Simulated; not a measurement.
# W2Mg2, PBE: a self-consistent calculation at fixed positions

Program: an electronic-structure code (development build), plane waves with its own PAW datasets. The cell is disordered. It was generated, and needn't be a real material.

## Input

Lengths are in Å, energies in eV and positions fractional. Keys for the starting density, mixing and convergence are left out.

```yaml
crystal:
  lattice:
    - [4.956552, -0.843473, -1.436267]
    - [0.430422, 4.772294, 1.254163]
    - [-0.344627, -0.977408, 5.315436]
  atoms:
    - { symbol: W, position: [0.366006, 0.045133, 0.502783] }
    - { symbol: W, position: [0.44069, 0.688708, 0.042215] }
    - { symbol: Mg, position: [0.840005, 0.683241, 0.685106] }
    - { symbol: Mg, position: [0.947854, 0.416802, 0.236683] }
kpoints:
  mp_grid: { grid: [4, 4, 4], shift: [0.5, 0.5, 0.0] }
magnetization:
  spin_polarized: false
scf:
  occupations: { method: fermi_dirac, width: 0.0426 }
  lower_state_search: "off"
hamiltonian:
  pseudopotentials: { kind: paw }
  xc: pbe
basis:
  ecutwfc: 420
```

## Result

- Free energy: -24606.6950 eV per cell, -6151.6738 eV per atom (its zero depends on the PAW datasets)
- Energy extrapolated to zero smearing: -24606.6692 eV per cell
- Valence electrons: 48
- k-points at the start of the run: 32
- Spin: not polarised

Electrons near each atom are the smooth valence density's integral over a sphere (radii in Å: W 1.40, Mg 1.40). The spheres may overlap, only waves up to 11 Å⁻¹ are summed, and the values aren't ionic charges.

| Atom | Electrons |
|---|---|
| W 1 | 11.78 |
| W 2 | 11.81 |
| Mg 3 | 8.74 |
| Mg 4 | 8.79 |

Long-wave Fourier components of the smooth valence density, as its integral over the cell times exp(-iG·r), in electrons:

| h k l | d, Å | Re | Im |
|---|---|---|---|
| 0 0 1 | 5.163 | -3.01 | -3.38 |
| 1 0 0 | 4.946 | -4.64 | -2.11 |
| 0 1 0 | 4.901 | -4.45 | 10.5 |
| 1 0 -1 | 4.252 | 1.14 | 2.73 |
| 1 -1 0 | 3.728 | -7.08 | -3.99 |
| 0 1 1 | 3.605 | -18.8 | 11.8 |
| 0 1 -1 | 3.506 | -2.50 | 2.10 |
| 1 -1 -1 | 3.446 | -7.99 | 7.00 |
| 1 1 0 | 3.278 | -13.3 | -14.4 |
| 1 0 1 | 3.139 | -6.52 | -0.72 |
| 1 1 -1 | 3.019 | 20.7 | 1.08 |
| 1 -1 1 | 2.724 | 8.96 | 24.0 |
| 1 0 -2 | 2.628 | -20.7 | -11.8 |
| 0 0 2 | 2.581 | 0.03 | -9.02 |

This state isn't known to be the ground state.
